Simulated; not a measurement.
# ScH2Sr2F2Bi2S4, r2SCAN: a self-consistent calculation at fixed positions

Program: an electronic-structure code (development build), plane waves with its own PAW datasets. The cell is a stack of two films. It was generated, and needn't be a real material.

## Input

Lengths are in Å, energies in eV and positions fractional. Keys for the starting density, mixing and convergence are left out.

```yaml
crystal:
  lattice:
    - [3.687116, 0.009922, 0.026301]
    - [0.009922, 3.785324, -0.022756]
    - [0.131857, -0.114086, 18.462923]
  atoms:
    - { symbol: Sc, position: [0.506183, 0.513823, 0.013597] }
    - { symbol: H, position: [0.523929, 0.050619, 0.088806] }
    - { symbol: H, position: [0.060765, 0.478216, 0.084261] }
    - { symbol: Sr, position: [0.737902, 0.137946, 0.818572] }
    - { symbol: Sr, position: [0.272359, 0.648211, 0.646962] }
    - { symbol: F, position: [0.302663, 0.202927, 0.733838] }
    - { symbol: F, position: [0.8001, 0.55457, 0.733617] }
    - { symbol: Bi, position: [0.736242, 0.121044, 0.412932] }
    - { symbol: Bi, position: [0.30553, 0.607259, 0.190012] }
    - { symbol: S, position: [0.763933, 0.130587, 0.198791] }
    - { symbol: S, position: [0.232935, 0.617516, 0.409711] }
    - { symbol: S, position: [0.784, 0.145211, 0.571543] }
    - { symbol: S, position: [0.233724, 0.668799, 0.908685] }
kpoints:
  mp_grid: { grid: [5, 5, 1], shift: [0.5, 0.0, 0.0] }
magnetization:
  spin_polarized: false
scf:
  occupations: { method: gaussian, width: 0.0416 }
  lower_state_search: "off"
hamiltonian:
  pseudopotentials: { kind: paw }
  xc: r2scan
basis:
  ecutwfc: 500
```

## Result

- Free energy: -39358.3695 eV per cell, -3027.5669 eV per atom (its zero depends on the PAW datasets)
- Energy extrapolated to zero smearing: -39358.3682 eV per cell
- Valence electrons: 101
- k-points at the start of the run: 13
- Spin: not polarised

Electrons near each atom are the smooth valence density's integral over a sphere (radii in Å: Sc 1.40, H 0.66, Sr 1.40, F 0.96, Bi 1.40, S 1.32). The spheres may overlap, only waves up to 11 Å⁻¹ are summed, and the values aren't ionic charges.

| Atom | Electrons |
|---|---|
| Sc 1 | 9.46 |
| H 2 | 0.60 |
| H 3 | 0.63 |
| Sr 4 | 8.12 |
| Sr 5 | 8.10 |
| F 6 | 6.79 |
| F 7 | 6.79 |
| Bi 8 | 12.73 |
| Bi 9 | 12.83 |
| S 10 | 5.47 |
| S 11 | 5.45 |
| S 12 | 5.28 |
| S 13 | 5.45 |

Long-wave Fourier components of the smooth valence density, as its integral over the cell times exp(-iG·r), in electrons:

| h k l | d, Å | Re | Im |
|---|---|---|---|
| 0 0 1 | 18.460 | -1.43 | 4.27 |
| 0 0 2 | 9.230 | -10.8 | -3.02 |
| 0 0 3 | 6.154 | -3.03 | -15.5 |
| 0 0 4 | 4.615 | 0.64 | 23.7 |
| 0 1 0 | 3.785 | -11.5 | -3.71 |
| 0 1 -1 | 3.717 | -16.7 | 6.50 |
| 0 1 1 | 3.699 | -7.92 | 5.99 |
| 0 0 5 | 3.692 | 27.7 | 0.08 |
| 1 0 0 | 3.687 | -10.9 | 0.40 |
| 1 0 1 | 3.625 | -10.2 | -4.50 |
| 1 0 -1 | 3.606 | -5.69 | -10.3 |
| 0 1 -2 | 3.517 | -6.24 | -10.8 |
| 0 1 2 | 3.487 | 8.95 | 12.8 |
| 1 0 2 | 3.441 | -16.4 | 7.88 |

This state isn't known to be the ground state.
